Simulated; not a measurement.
# Gd3Ag3Sn3, a composed functional: a self-consistent calculation at fixed positions

Program: an electronic-structure code (development build), plane waves with its own PAW datasets. The cell is a known structure type with other elements put in, at an estimated volume. It was generated, and needn't be a real material.

## Input

Lengths are in Å, energies in eV and positions fractional. Keys for the starting density, mixing and convergence are left out.

```yaml
crystal:
  lattice:
    - [3.700314, 6.409131, 0.0]
    - [-3.700314, 6.409131, 0.0]
    - [0.0, 0.0, 4.534218]
  atoms:
    - { symbol: Gd, position: [0.5618, 0.4382, 0.5] }
    - { symbol: Gd, position: [0.4382, 0.0, 0.5] }
    - { symbol: Gd, position: [0.0, 0.5618, 0.5] }
    - { symbol: Ag, position: [0.2434, 0.7566, 0.0] }
    - { symbol: Ag, position: [0.7566, 0.0, 0.0] }
    - { symbol: Ag, position: [0.0, 0.2434, 0.0] }
    - { symbol: Sn, position: [0.6667, 0.6666, 0.0] }
    - { symbol: Sn, position: [0.3333, 0.3334, 0.0] }
    - { symbol: Sn, position: [0.0, 0.0, 0.5] }
kpoints:
  mp_grid: { grid: [3, 3, 4], shift: [0.0, 0.0, 0.0] }
magnetization:
  spin_polarized: false
scf:
  occupations: { method: gaussian, width: 0.2781 }
  lower_state_search: standard
hamiltonian:
  pseudopotentials: { kind: paw }
  xc: { exchange: r2scan, correlation: pbesol }
basis:
  ecutwfc: 500
```

## Result

- Free energy: -69034.8923 eV per cell, -7670.5436 eV per atom (its zero depends on the PAW datasets)
- Energy extrapolated to zero smearing: -69034.6483 eV per cell
- Valence electrons: 153
- k-points at the start of the run: 19 (the crystal's symmetry wasn't imposed)
- Spin: not polarised

Electrons near each atom are the smooth valence density's integral over a sphere (radii in Å: Gd 1.40, Ag 1.40, Sn 1.40). The spheres may overlap, only waves up to 11 Å⁻¹ are summed, and the values aren't ionic charges.

| Atom | Electrons |
|---|---|
| Gd 1 | 15.83 |
| Gd 2 | 15.83 |
| Gd 3 | 15.83 |
| Ag 4 | 18.11 |
| Ag 5 | 18.11 |
| Ag 6 | 18.11 |
| Sn 7 | 12.49 |
| Sn 8 | 12.49 |
| Sn 9 | 12.35 |

Long-wave Fourier components of the smooth valence density, as the integral over the cell of the density times exp(-iG·r), in electrons:

| h k l | d, Å | Re | Im |
|---|---|---|---|
| 0 1 0 | 6.409 | 5.34 | 0.00 |
| 1 0 0 | 6.409 | 5.36 | 0.00 |
| 1 1 0 | 6.409 | 5.36 | 0.00 |
| 0 0 1 | 4.534 | 16.8 | 0.00 |
| 0 1 1 | 3.702 | 6.77 | 0.00 |
| 0 1 -1 | 3.702 | 6.77 | 0.00 |
| 1 0 1 | 3.702 | 6.78 | 0.00 |
| 1 0 -1 | 3.702 | 6.78 | 0.00 |
| 1 1 1 | 3.702 | 6.78 | 0.00 |
| 1 1 -1 | 3.702 | 6.78 | 0.00 |
| 1 -1 0 | 3.700 | 1.89 | 9.71 |
| 1 2 0 | 3.700 | 1.90 | 9.71 |
| 2 1 0 | 3.700 | 1.90 | -9.71 |
| 0 2 0 | 3.205 | 13.7 | 0.00 |

This state isn't known to be the ground state. Spin polarisation was switched off, and a magnetic state may lie much lower.
